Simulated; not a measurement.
# SeBi2Te2, r2SCAN: a self-consistent calculation at fixed positions

Program: an electronic-structure code (development build), plane waves with its own PAW datasets. The cell is a known structure type with other elements put in, then strained and with its atoms displaced. It was generated, and needn't be a real material.

## Input

Lengths are in Å, energies in eV and positions fractional. Keys for the starting density, mixing and convergence are left out.

```yaml
crystal:
  lattice:
    - [0.975239, -4.214153, 0.005189]
    - [0.930502, -2.0155, -3.792808]
    - [9.327793, 4.038258, 0.014475]
  atoms:
    - { symbol: Se, position: [0.098703, 0.026705, 0.992288] }
    - { symbol: Bi, position: [0.908391, 0.510158, 0.199749] }
    - { symbol: Bi, position: [0.236938, 0.354713, 0.804232] }
    - { symbol: Te, position: [0.638048, 0.184882, 0.373575] }
    - { symbol: Te, position: [0.338918, 0.698835, 0.614558] }
kpoints:
  mp_grid: { grid: [5, 5, 2], shift: [0.0, 0.5, 0.0] }
magnetization:
  spin_polarized: false
scf:
  occupations: { method: fermi_dirac }
  lower_state_search: "off"
hamiltonian:
  pseudopotentials: { kind: paw }
  xc: r2scan
basis:
  ecutwfc: 500
```

## Result

- Free energy: -44289.7104 eV per cell, -8857.9421 eV per atom (its zero depends on the PAW datasets)
- Energy extrapolated to zero smearing: -44289.6912 eV per cell
- Valence electrons: 78
- k-points at the start of the run: 26
- Spin: not polarised

Electrons near each atom are the smooth valence density's integral over a sphere (radii in Å: Se 1.40, Bi 1.40, Te 1.40). The spheres may overlap, only waves up to 11 Å⁻¹ are summed, and the values aren't ionic charges.

| Atom | Electrons |
|---|---|
| Se 1 | 14.97 |
| Bi 2 | 12.67 |
| Bi 3 | 12.73 |
| Te 4 | 14.07 |
| Te 5 | 14.11 |

Long-wave Fourier components of the smooth valence density, as its integral over the cell times exp(-iG·r), in electrons:

| h k l | d, Å | Re | Im |
|---|---|---|---|
| 0 0 1 | 9.930 | 2.42 | -0.16 |
| 0 0 2 | 4.965 | -2.93 | 1.83 |
| 0 1 0 | 3.796 | -2.39 | -8.71 |
| 1 1 0 | 3.747 | 7.98 | -0.91 |
| 1 0 -1 | 3.715 | -4.26 | -2.44 |
| 0 1 1 | 3.692 | 0.47 | -6.46 |
| 1 0 0 | 3.675 | 5.71 | -12.3 |
| 1 1 -1 | 3.631 | -7.81 | -17.5 |
| 0 1 -1 | 3.416 | 12.7 | -3.63 |
| 1 1 1 | 3.393 | -7.34 | -8.57 |
| 1 0 -2 | 3.311 | 9.83 | -0.91 |
| 0 0 3 | 3.310 | 10.2 | 3.71 |
| 1 0 1 | 3.230 | 43.8 | -11.5 |
| 0 1 2 | 3.201 | 44.5 | 14.0 |

This state isn't known to be the ground state.
